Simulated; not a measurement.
# Si2Hf2La, r2SCAN: a self-consistent calculation at fixed positions

Program: an electronic-structure code (development build), plane waves with its own PAW datasets. The cell is a known structure type with other elements put in, then strained and with its atoms displaced. It was generated, and needn't be a real material.

## Input

Lengths are in Å, energies in eV and positions fractional. Keys for the starting density, mixing and convergence are left out.

```yaml
crystal:
  lattice:
    - [0.017506, 4.42701, 0.003033]
    - [4.429944, 0.017506, 0.023498]
    - [2.19679, 2.218782, -5.064703]
  atoms:
    - { symbol: Si, position: [0.373529, 0.361298, 0.253866] }
    - { symbol: Si, position: [0.637888, 0.6266, 0.739993] }
    - { symbol: Hf, position: [0.738134, 0.244247, 0.501406] }
    - { symbol: Hf, position: [0.261329, 0.761311, 0.490402] }
    - { symbol: La, position: [0.005074, 0.005771, 0.997657] }
kpoints:
  mp_grid: { grid: [5, 5, 4], shift: [0.0, 0.0, 0.5] }
magnetization:
  spin_polarized: false
scf:
  occupations: { method: fermi_dirac }
  lower_state_search: "off"
hamiltonian:
  pseudopotentials: { kind: paw }
  xc: r2scan
basis:
  ecutwfc: 500
```

## Result

- Free energy: -39010.3866 eV per cell, -7802.0773 eV per atom (its zero depends on the PAW datasets)
- Energy extrapolated to zero smearing: -39010.3215 eV per cell
- Valence electrons: 71
- k-points at the start of the run: 50
- Spin: not polarised

Electrons near each atom are the smooth valence density's integral over a sphere (radii in Å: Si 1.40, Hf 1.40, La 1.40). The spheres may overlap, only waves up to 11 Å⁻¹ are summed, and the values aren't ionic charges.

| Atom | Electrons |
|---|---|
| Si 1 | 3.85 |
| Si 2 | 3.82 |
| Hf 3 | 24.35 |
| Hf 4 | 24.36 |
| La 5 | 8.27 |

Long-wave Fourier components of the smooth valence density, as its integral over the cell times exp(-iG·r), in electrons:

| h k l | d, Å | Re | Im |
|---|---|---|---|
| 0 0 1 | 5.078 | -37.3 | -1.04 |
| 0 1 0 | 4.076 | 5.48 | -0.37 |
| 1 0 0 | 4.060 | 0.24 | -0.10 |
| 1 0 1 | 4.056 | 4.68 | -0.01 |
| 0 1 1 | 4.045 | 2.29 | -0.31 |
| 1 1 1 | 3.144 | -28.9 | -0.53 |
| 1 -1 0 | 3.119 | -28.9 | -0.87 |
| 0 1 -1 | 2.704 | 1.76 | 0.00 |
| 1 0 -1 | 2.691 | 8.02 | -0.32 |
| 1 0 2 | 2.687 | 4.35 | -0.02 |
| 1 1 0 | 2.683 | 34.9 | -0.72 |
| 0 1 2 | 2.676 | 3.96 | 0.08 |
| 1 -1 1 | 2.665 | 34.9 | 1.51 |
| 1 1 2 | 2.663 | 34.9 | 1.01 |

This state isn't known to be the ground state.
